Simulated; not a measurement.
# CuCoP2Se7, LDA: a self-consistent calculation at fixed positions

Program: an electronic-structure code (development build), plane waves with its own PAW datasets. The cell is a known structure type with other elements put in, at an estimated volume, with no exact symmetry. It was generated, and needn't be a real material.

## Input

Lengths are in Å, energies in eV and positions fractional. Keys for the starting density, mixing and convergence are left out.

```yaml
crystal:
  lattice:
    - [2.226063, -5.409451, 0.0]
    - [3.400672, 2.705096, 5.378899]
    - [-3.370771, -2.704354, 5.378899]
  atoms:
    - { symbol: Cu, position: [0.7229, 0.9193, 0.5309] }
    - { symbol: Co, position: [0.7262, 0.2909, 0.905] }
    - { symbol: P, position: [0.312, 0.403, 0.425] }
    - { symbol: P, position: [0.134, 0.809, 0.019] }
    - { symbol: Se, position: [0.005, 0.249, 0.598] }
    - { symbol: Se, position: [0.481, 0.265, 0.261] }
    - { symbol: Se, position: [0.507, 0.54, 0.583] }
    - { symbol: Se, position: [0.222, 0.533, 0.15] }
    - { symbol: Se, position: [0.447, 0.995, 0.846] }
    - { symbol: Se, position: [0.963, 0.659, 0.87] }
    - { symbol: Se, position: [0.94, 0.973, 0.145] }
kpoints:
  mp_grid: { grid: [3, 3, 3], shift: [0.0, 0.0, 0.0] }
magnetization:
  spin_polarized: false
scf:
  occupations: { method: fermi_dirac }
  lower_state_search: "off"
hamiltonian:
  pseudopotentials: { kind: paw }
  xc: lda
basis:
  ecutwfc: 420
```

## Result

- Free energy: -50744.2607 eV per cell, -4613.1146 eV per atom (its zero depends on the PAW datasets)
- Energy extrapolated to zero smearing: -50744.0846 eV per cell
- Valence electrons: 158
- k-points at the start of the run: 14
- Spin: not polarised

Electrons near each atom are the smooth valence density's integral over a sphere (radii in Å: Cu 1.40, Co 1.39, P 1.39, Se 1.40). The spheres may overlap, only waves up to 11 Å⁻¹ are summed, and the values aren't ionic charges.

| Atom | Electrons |
|---|---|
| Cu 1 | 18.10 |
| Co 2 | 16.19 |
| P 3 | 6.72 |
| P 4 | 6.52 |
| Se 5 | 15.36 |
| Se 6 | 15.49 |
| Se 7 | 15.31 |
| Se 8 | 15.46 |
| Se 9 | 15.24 |
| Se 10 | 15.46 |
| Se 11 | 15.31 |

Long-wave Fourier components of the smooth valence density, as its integral over the cell times exp(-iG·r), in electrons:

| h k l | d, Å | Re | Im |
|---|---|---|---|
| 0 1 0 | 6.590 | 1.14 | -12.5 |
| 0 0 1 | 6.573 | 6.17 | 10.5 |
| 1 0 0 | 5.616 | -2.21 | 14.7 |
| 0 1 1 | 5.379 | -5.36 | 8.07 |
| 1 -1 0 | 4.833 | 0.69 | 10.5 |
| 1 0 1 | 4.833 | -3.42 | -8.89 |
| 0 1 -1 | 4.160 | 5.33 | 1.66 |
| 1 -1 1 | 3.906 | -32.1 | -58.5 |
| 1 1 1 | 3.888 | 41.7 | -0.52 |
| 1 -1 -1 | 3.881 | -37.7 | -14.1 |
| 1 1 0 | 3.873 | 7.38 | 33.8 |
| 1 0 -1 | 3.867 | 33.6 | -8.67 |
| 0 2 1 | 3.296 | 4.27 | -16.5 |
| 0 2 0 | 3.295 | 11.1 | 8.59 |

This state isn't known to be the ground state.
